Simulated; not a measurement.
# LuNaS2, PBE: a self-consistent calculation at fixed positions

Program: an electronic-structure code (development build), plane waves with its own PAW datasets. The cell is strained, with displaced atoms. It was generated, and needn't be a real material.

## Input

Lengths are in Å, energies in eV and positions fractional. Keys for the starting density, mixing and convergence are left out.

```yaml
crystal:
  lattice:
    - [3.909959, -0.00357, -0.078072]
    - [-1.958071, 3.419355, 0.053871]
    - [-0.130705, -2.249246, 6.726864]
  atoms:
    - { symbol: Lu, position: [0.5395, 0.032969, 0.515189] }
    - { symbol: Na, position: [0.975583, 0.979055, 0.993896] }
    - { symbol: S, position: [0.263317, 0.503728, 0.731122] }
    - { symbol: S, position: [0.748339, 0.520625, 0.271739] }
kpoints:
  mp_grid: { grid: [5, 6, 3], shift: [0.5, 0.0, 0.5] }
magnetization:
  spin_polarized: false
scf:
  occupations: { method: methfessel_paxton, width: 0.2889 }
  lower_state_search: "off"
hamiltonian:
  pseudopotentials: { kind: paw }
  xc: pbe
basis:
  ecutwfc: 420
```

## Result

- Free energy: -18030.1397 eV per cell, -4507.5349 eV per atom (its zero depends on the PAW datasets)
- Energy extrapolated to zero smearing: -18030.1397 eV per cell
- Valence electrons: 46
- k-points at the start of the run: 46
- Spin: not polarised

Electrons near each atom are the smooth valence density's integral over a sphere (radii in Å: Lu 1.40, Na 1.40, S 1.32). The spheres may overlap, only waves up to 11 Å⁻¹ are summed, and the values aren't ionic charges.

| Atom | Electrons |
|---|---|
| Lu 1 | 22.80 |
| Na 2 | 8.27 |
| S 3 | 5.44 |
| S 4 | 5.35 |

Long-wave Fourier components of the smooth valence density, as its integral over the cell times exp(-iG·r), in electrons:

| h k l | d, Å | Re | Im |
|---|---|---|---|
| 0 0 1 | 6.733 | -15.7 | 2.44 |
| 1 -1 0 | 3.369 | -10.6 | 0.94 |
| 0 0 2 | 3.366 | 18.6 | -2.82 |
| 0 1 -1 | 3.365 | -10.7 | 2.66 |
| 1 0 0 | 3.327 | -11.0 | 5.51 |
| 0 1 0 | 3.246 | 18.2 | -2.31 |
| 1 0 -1 | 3.244 | 18.5 | -1.78 |
| 1 -1 1 | 3.181 | 18.4 | -2.19 |
| 1 -1 -1 | 2.869 | 28.0 | 1.04 |
| 0 1 -2 | 2.819 | 27.7 | -0.18 |
| 1 0 1 | 2.776 | 26.3 | -4.50 |
| 1 0 -2 | 2.636 | -8.27 | 1.40 |
| 0 1 1 | 2.620 | -8.10 | 5.70 |
| 1 -1 2 | 2.551 | -8.27 | 4.18 |

This state isn't known to be the ground state.
